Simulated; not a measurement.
# Ni2F4Li2Mn2O4, a composed functional +U: a self-consistent calculation at fixed positions

Program: an electronic-structure code (development build), plane waves with its own PAW datasets. The cell is a stack of two films. It was generated, and needn't be a real material.

## Input

Lengths are in Å, energies in eV and positions fractional. Keys for the starting density, mixing and convergence are left out.

```yaml
crystal:
  lattice:
    - [4.709436, 0.0116, -0.181949]
    - [-0.007425, -3.040024, 0.05256]
    - [-0.432328, -0.195096, 11.330946]
  atoms:
    - { symbol: Ni, position: [0.659359, 0.906041, 0.412405], spin: 2.0 }
    - { symbol: Ni, position: [0.157116, 0.408534, 0.176278], spin: 2.0 }
    - { symbol: F, position: [0.980144, 0.945306, 0.088231] }
    - { symbol: F, position: [0.870109, 0.357984, 0.320849] }
    - { symbol: F, position: [0.357031, 0.881367, 0.260258] }
    - { symbol: F, position: [0.467632, 0.369742, 0.04886] }
    - { symbol: Li, position: [0.101218, 0.619941, 0.530358] }
    - { symbol: Li, position: [0.567506, 0.158578, 0.895553] }
    - { symbol: Mn, position: [0.094831, 0.605805, 0.78575], spin: 4.5 }
    - { symbol: Mn, position: [0.586003, 0.10583, 0.637356], spin: 4.5 }
    - { symbol: O, position: [0.632136, 0.614927, 0.547797] }
    - { symbol: O, position: [0.110171, 0.145472, 0.897988] }
    - { symbol: O, position: [0.609185, 0.63797, 0.772829] }
    - { symbol: O, position: [0.094066, 0.083868, 0.672606] }
kpoints:
  mp_grid: { grid: [4, 6, 2], shift: [0.0, 0.0, 0.5] }
magnetization:
  spin_polarized: true
scf:
  occupations: { method: gaussian, width: 0.0421 }
hamiltonian:
  pseudopotentials: { kind: paw }
  xc:
    exchange: { pbe: { weight: 1.0, kappa: 1.044, mu: 0.1723 } }
    correlation: { pbesol: 1.0 }
  hubbard:
    projectors: all-electron-ortho-atomic
    sites:
      - { species: Mn, l: d, u_eff: 3.24 }
      - { species: Ni, l: d, u_eff: 1.47 }
total_charge: -1
basis:
  ecutwfc: 420
```

## Result

- Free energy: -25313.7701 eV per cell, -1808.1264 eV per atom (its zero depends on the PAW datasets)
- Energy extrapolated to zero smearing: -25313.7688 eV per cell
- Valence electrons: 125
- k-points at the start of the run: 24
- Spin: collinear
- Total spin moment of the cell: about 9.0 μB

Electrons near each atom are the smooth valence density's integral over a sphere (radii in Å: Ni 1.38, F 0.96, Li 1.40, Mn 1.40, O 0.95). The spheres may overlap, only waves up to 11 Å⁻¹ are summed, and the values aren't ionic charges. The spin moments are the program's own, from other spheres that don't overlap.

| Atom | Electrons | Spin moment, μB |
|---|---|---|
| Ni 1 | 17.94 | -0.90 |
| Ni 2 | 17.60 | 1.58 |
| F 3 | 6.71 | 0.09 |
| F 4 | 6.69 | -0.01 |
| F 5 | 6.73 | 0.04 |
| F 6 | 6.65 | 0.00 |
| Li 7 | 2.78 | 0.00 |
| Li 8 | 3.18 | 0.00 |
| Mn 9 | 14.85 | 3.30 |
| Mn 10 | 14.99 | 3.52 |
| O 11 | 5.87 | -0.04 |
| O 12 | 5.58 | -0.24 |
| O 13 | 5.65 | 0.01 |
| O 14 | 5.72 | 0.07 |

Long-wave Fourier components of the smooth valence density, as its integral over the cell times exp(-iG·r), in electrons:

| h k l | d, Å | Re | Im |
|---|---|---|---|
| 0 0 1 | 11.301 | -7.44 | -0.02 |
| 0 0 2 | 5.650 | -17.9 | -8.94 |
| 1 0 0 | 4.699 | 0.63 | -0.53 |
| 1 0 -1 | 4.462 | 22.1 | -25.0 |
| 1 0 1 | 4.226 | 14.6 | -29.4 |
| 0 0 3 | 3.767 | -4.90 | -12.2 |
| 1 0 -2 | 3.757 | -1.51 | 19.2 |
| 1 0 2 | 3.484 | -29.5 | 18.1 |
| 1 0 -3 | 3.055 | -27.9 | 21.5 |
| 0 1 0 | 3.039 | 2.09 | -2.22 |
| 0 1 1 | 2.960 | -18.0 | -9.79 |
| 0 1 -1 | 2.910 | -10.6 | -12.8 |
| 1 0 3 | 2.835 | -4.36 | 14.3 |
| 0 0 4 | 2.825 | -12.5 | 2.30 |

This state isn't known to be the ground state.
